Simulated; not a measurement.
# Te6Fe4Ti2, a composed functional: a self-consistent calculation at fixed positions

Program: an electronic-structure code (development build), plane waves with its own PAW datasets. The cell is a known structure type with other elements put in, then strained and with its atoms displaced. It was generated, and needn't be a real material.

## Input

Lengths are in Å, energies in eV and positions fractional. Keys for the starting density, mixing and convergence are left out.

```yaml
crystal:
  lattice:
    - [0.033716, 3.745816, 0.043062]
    - [9.452415, -1.789123, -0.130428]
    - [0.775946, -0.070178, -6.946121]
  atoms:
    - { symbol: Te, position: [0.430443, 0.832986, 0.867132] }
    - { symbol: Te, position: [0.575368, 0.161586, 0.135623] }
    - { symbol: Te, position: [0.07881, 0.175755, 0.672471] }
    - { symbol: Te, position: [0.917954, 0.826931, 0.324949] }
    - { symbol: Fe, position: [0.938747, 0.908127, 0.650778] }
    - { symbol: Fe, position: [0.037088, 0.088136, 0.345469] }
    - { symbol: Fe, position: [0.288049, 0.571233, 0.931267] }
    - { symbol: Fe, position: [0.699068, 0.425278, 0.069646] }
    - { symbol: Ti, position: [0.353307, 0.705935, 0.56581] }
    - { symbol: Ti, position: [0.664515, 0.29684, 0.448303] }
    - { symbol: Te, position: [0.247488, 0.499396, 0.292714] }
    - { symbol: Te, position: [0.750335, 0.504044, 0.707358] }
kpoints:
  mp_grid: { grid: [5, 2, 3], shift: [0.5, 0.5, 0.0] }
magnetization:
  spin_polarized: false
scf:
  occupations: { method: fermi_dirac, width: 0.0685 }
  lower_state_search: "off"
hamiltonian:
  pseudopotentials: { kind: paw }
  xc: { exchange: r2scan, correlation: pbesol }
basis:
  ecutwfc: 500
```

## Result

- Free energy: -65000.6038 eV per cell, -5416.7170 eV per atom (its zero depends on the PAW datasets)
- Energy extrapolated to zero smearing: -65000.5029 eV per cell
- Valence electrons: 184
- k-points at the start of the run: 15
- Spin: not polarised

Electrons near each atom are the smooth valence density's integral over a sphere (radii in Å: Te 1.40, Fe 1.40, Ti 1.40). The spheres may overlap, only waves up to 11 Å⁻¹ are summed, and the values aren't ionic charges.

| Atom | Electrons |
|---|---|
| Te 1 | 14.40 |
| Te 2 | 14.38 |
| Te 3 | 14.37 |
| Te 4 | 14.35 |
| Fe 5 | 16.02 |
| Fe 6 | 16.06 |
| Fe 7 | 16.01 |
| Fe 8 | 15.95 |
| Ti 9 | 11.11 |
| Ti 10 | 11.08 |
| Te 11 | 14.37 |
| Te 12 | 14.40 |

Long-wave Fourier components of the smooth valence density, as its integral over the cell times exp(-iG·r), in electrons:

| h k l | d, Å | Re | Im |
|---|---|---|---|
| 0 1 0 | 9.397 | -8.79 | 0.53 |
| 0 0 1 | 6.935 | -11.7 | 0.34 |
| 0 1 1 | 5.939 | -43.3 | -0.93 |
| 0 1 -1 | 5.279 | -0.18 | 1.21 |
| 0 2 0 | 4.699 | 11.0 | 0.22 |
| 0 2 1 | 4.133 | 9.81 | -2.25 |
| 1 0 0 | 3.687 | 7.44 | 2.65 |
| 0 2 -1 | 3.686 | 19.3 | 1.26 |
| 1 -1 0 | 3.658 | 9.24 | 2.96 |
| 0 0 2 | 3.468 | -13.3 | -1.50 |
| 0 1 2 | 3.391 | -31.6 | -0.97 |
| 1 -1 -1 | 3.299 | -19.0 | -1.06 |
| 1 0 1 | 3.258 | -27.0 | -2.83 |
| 1 0 -1 | 3.253 | -35.4 | -0.91 |

This state isn't known to be the ground state.
